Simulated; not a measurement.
# O2Rb2Hg, r2SCAN: a self-consistent calculation at fixed positions

Program: an electronic-structure code (development build), plane waves with its own PAW datasets. The cell is a known structure type with other elements put in, at an estimated volume, with no exact symmetry. It was generated, and needn't be a real material.

## Input

Lengths are in Å, energies in eV and positions fractional. Keys for the starting density, mixing and convergence are left out.

```yaml
crystal:
  lattice:
    - [-0.0929473, 4.01086559, 0.11710523]
    - [4.03429067, -0.0929473, 0.01824168]
    - [1.93933392, 1.75778201, -7.12634646]
  atoms:
    - { symbol: O, position: [0.128398, 0.156304, 0.72695] }
    - { symbol: O, position: [0.846517, 0.858451, 0.276143] }
    - { symbol: Rb, position: [0.333883, 0.324196, 0.328381] }
    - { symbol: Rb, position: [0.66062, 0.646739, 0.681059] }
    - { symbol: Hg, position: [0.990062, 0.986463, 0.00318] }
kpoints:
  mp_grid: { grid: [5, 5, 3], shift: [0.0, 0.5, 0.5] }
magnetization:
  spin_polarized: false
scf:
  occupations: { method: fermi_dirac, width: 0.1179 }
  lower_state_search: "off"
hamiltonian:
  pseudopotentials: { kind: paw }
  xc: r2scan
basis:
  ecutwfc: 500
```

## Result

- Free energy: -21521.4325 eV per cell, -4304.2865 eV per atom (its zero depends on the PAW datasets)
- Energy extrapolated to zero smearing: -21521.4325 eV per cell
- Valence electrons: 50
- k-points at the start of the run: 38
- Spin: not polarised

Electrons near each atom are the smooth valence density's integral over a sphere (radii in Å: O 0.95, Rb 1.40, Hg 1.40). The spheres may overlap, only waves up to 11 Å⁻¹ are summed, and the values aren't ionic charges.

| Atom | Electrons |
|---|---|
| O 1 | 5.61 |
| O 2 | 5.62 |
| Rb 3 | 7.50 |
| Rb 4 | 7.50 |
| Hg 5 | 18.87 |

Long-wave Fourier components of the smooth valence density, as the integral over the cell of the density times exp(-iG·r), in electrons:

| h k l | d, Å | Re | Im |
|---|---|---|---|
| 0 0 1 | 7.185 | 9.50 | -0.14 |
| 1 0 0 | 3.914 | 15.8 | 1.35 |
| 0 1 0 | 3.892 | 15.2 | 0.45 |
| 0 1 1 | 3.870 | 16.4 | 0.21 |
| 1 0 1 | 3.800 | 15.8 | 1.17 |
| 0 0 2 | 3.592 | -1.88 | 0.00 |
| 1 0 -1 | 3.162 | 13.7 | 0.77 |
| 0 1 -1 | 3.101 | 13.1 | 2.69 |
| 0 1 2 | 3.068 | 13.8 | 1.34 |
| 1 0 2 | 2.988 | 13.1 | -0.51 |
| 1 -1 0 | 2.909 | 28.9 | 0.23 |
| 1 1 1 | 2.776 | 27.5 | 2.26 |
| 1 -1 -1 | 2.729 | 7.17 | 0.00 |
| 1 -1 1 | 2.665 | 6.39 | -0.35 |

This state isn't known to be the ground state.
